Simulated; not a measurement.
# P2Ag2K4, revPBE: a self-consistent calculation at fixed positions

Program: an electronic-structure code (development build), plane waves with its own PAW datasets. The cell is strained, with displaced atoms. It was generated, and needn't be a real material.

## Input

Lengths are in Å, energies in eV and positions fractional. Keys for the starting density, mixing and convergence are left out.

```yaml
crystal:
  lattice:
    - [4.89353, 3.787495, -0.018299]
    - [4.881419, -3.772048, 0.002713]
    - [0.009472, 0.016288, -5.858949]
  atoms:
    - { symbol: P, position: [0.252609, 0.734434, 0.754291] }
    - { symbol: P, position: [0.771041, 0.218768, 0.235854] }
    - { symbol: Ag, position: [0.530789, 0.4898, 0.987113] }
    - { symbol: Ag, position: [0.499214, 0.467789, 0.490973] }
    - { symbol: K, position: [0.679593, 0.964769, 0.776938] }
    - { symbol: K, position: [0.308136, 0.013437, 0.290208] }
    - { symbol: K, position: [0.91666, 0.712272, 0.226901] }
    - { symbol: K, position: [0.041541, 0.34654, 0.755802] }
kpoints:
  mp_grid: { grid: [3, 3, 3], shift: [0.0, 0.5, 0.5] }
magnetization:
  spin_polarized: false
scf:
  occupations: { method: cold, width: 0.0203 }
  lower_state_search: "off"
hamiltonian:
  pseudopotentials: { kind: paw }
  xc: revpbe
basis:
  ecutwfc: 420
```

## Result

- Free energy: -22874.2233 eV per cell, -2859.2779 eV per atom (its zero depends on the PAW datasets)
- Energy extrapolated to zero smearing: -22874.2233 eV per cell
- Valence electrons: 84
- k-points at the start of the run: 14
- Spin: not polarised

Electrons near each atom are the smooth valence density's integral over a sphere (radii in Å: P 1.39, Ag 1.40, K 1.40). The spheres may overlap, only waves up to 11 Å⁻¹ are summed, and the values aren't ionic charges.

| Atom | Electrons |
|---|---|
| P 1 | 4.50 |
| P 2 | 4.51 |
| Ag 3 | 18.20 |
| Ag 4 | 18.15 |
| K 5 | 7.87 |
| K 6 | 7.87 |
| K 7 | 7.88 |
| K 8 | 7.88 |

Long-wave Fourier components of the smooth valence density, as the integral over the cell of the density times exp(-iG·r), in electrons:

| h k l | d, Å | Re | Im |
|---|---|---|---|
| 1 0 0 | 5.989 | -25.4 | 4.72 |
| 0 1 0 | 5.971 | -24.5 | -2.34 |
| 0 0 1 | 5.859 | 1.19 | 0.63 |
| 1 1 0 | 4.887 | 21.9 | 1.51 |
| 1 0 1 | 4.202 | 0.92 | 5.49 |
| 0 1 -1 | 4.187 | -4.21 | 6.49 |
| 0 1 1 | 4.177 | 2.03 | -0.50 |
| 1 0 -1 | 4.175 | 2.09 | 6.68 |
| 1 -1 0 | 3.780 | 19.4 | -5.31 |
| 1 1 1 | 3.759 | -1.69 | -3.40 |
| 1 1 -1 | 3.747 | 1.15 | -0.96 |
| 1 -1 1 | 3.184 | -19.5 | -1.93 |
| 1 -1 -1 | 3.168 | 19.3 | 3.73 |
| 2 1 0 | 2.996 | -39.1 | -0.22 |

This state isn't known to be the ground state.
